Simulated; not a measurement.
# RhKO2, a composed functional: a self-consistent calculation at fixed positions

Program: an electronic-structure code (development build), plane waves with its own PAW datasets. The cell is a known structure type with other elements put in, at an estimated volume. It was generated, and needn't be a real material.

## Input

Lengths are in Å, energies in eV and positions fractional. Keys for the starting density, mixing and convergence are left out.

```yaml
crystal:
  lattice:
    - [3.603184, 0.0, 0.0]
    - [-1.801592, 3.120452, 0.0]
    - [-1.801592, 1.040151, 5.687148]
  atoms:
    - { symbol: Rh, position: [0.0, 0.0, 0.0] }
    - { symbol: K, position: [0.5, 0.5, 0.5] }
    - { symbol: O, position: [0.25, 0.75, 0.75] }
    - { symbol: O, position: [0.75, 0.25, 0.25] }
kpoints:
  mp_grid: { grid: [6, 6, 3], shift: [0.0, 0.0, 0.0] }
magnetization:
  spin_polarized: false
scf:
  occupations: { method: fermi_dirac, width: 0.0963 }
  lower_state_search: "off"
hamiltonian:
  pseudopotentials: { kind: paw }
  xc: { exchange: r2scan, correlation: pbesol }
basis:
  ecutwfc: 500
```

## Result

- Free energy: -9104.8299 eV per cell, -2276.2075 eV per atom (its zero depends on the PAW datasets)
- Energy extrapolated to zero smearing: -9104.8291 eV per cell
- Valence electrons: 38
- k-points at the start of the run: 34
- Spin: not polarised

Electrons near each atom are the smooth valence density's integral over a sphere (radii in Å: Rh 1.40, K 1.40, O 0.95). The spheres may overlap, only waves up to 11 Å⁻¹ are summed, and the values aren't ionic charges.

| Atom | Electrons |
|---|---|
| Rh 1 | 15.43 |
| K 2 | 7.99 |
| O 3 | 5.44 |
| O 4 | 5.44 |

Long-wave Fourier components of the smooth valence density, as the integral over the cell of the density times exp(-iG·r), in electrons:

| h k l | d, Å | Re | Im |
|---|---|---|---|
| 0 0 1 | 5.687 | 7.18 | 0.00 |
| 0 1 0 | 3.070 | 5.56 | 0.00 |
| 1 0 0 | 3.070 | 5.56 | 0.00 |
| 1 -1 -1 | 3.070 | 5.56 | 0.00 |
| 0 1 1 | 2.930 | 6.57 | 0.00 |
| 1 0 -1 | 2.930 | 6.57 | 0.00 |
| 1 -1 0 | 2.930 | 6.57 | 0.00 |
| 0 0 2 | 2.844 | 6.34 | 0.00 |
| 0 1 -1 | 2.518 | 20.9 | 0.00 |
| 1 0 1 | 2.518 | 20.9 | 0.00 |
| 1 -1 -2 | 2.518 | 20.9 | 0.00 |
| 0 1 2 | 2.303 | 4.45 | 0.00 |
| 1 0 -2 | 2.303 | 4.45 | 0.00 |
| 1 -1 1 | 2.303 | 4.45 | 0.00 |

This state isn't known to be the ground state.
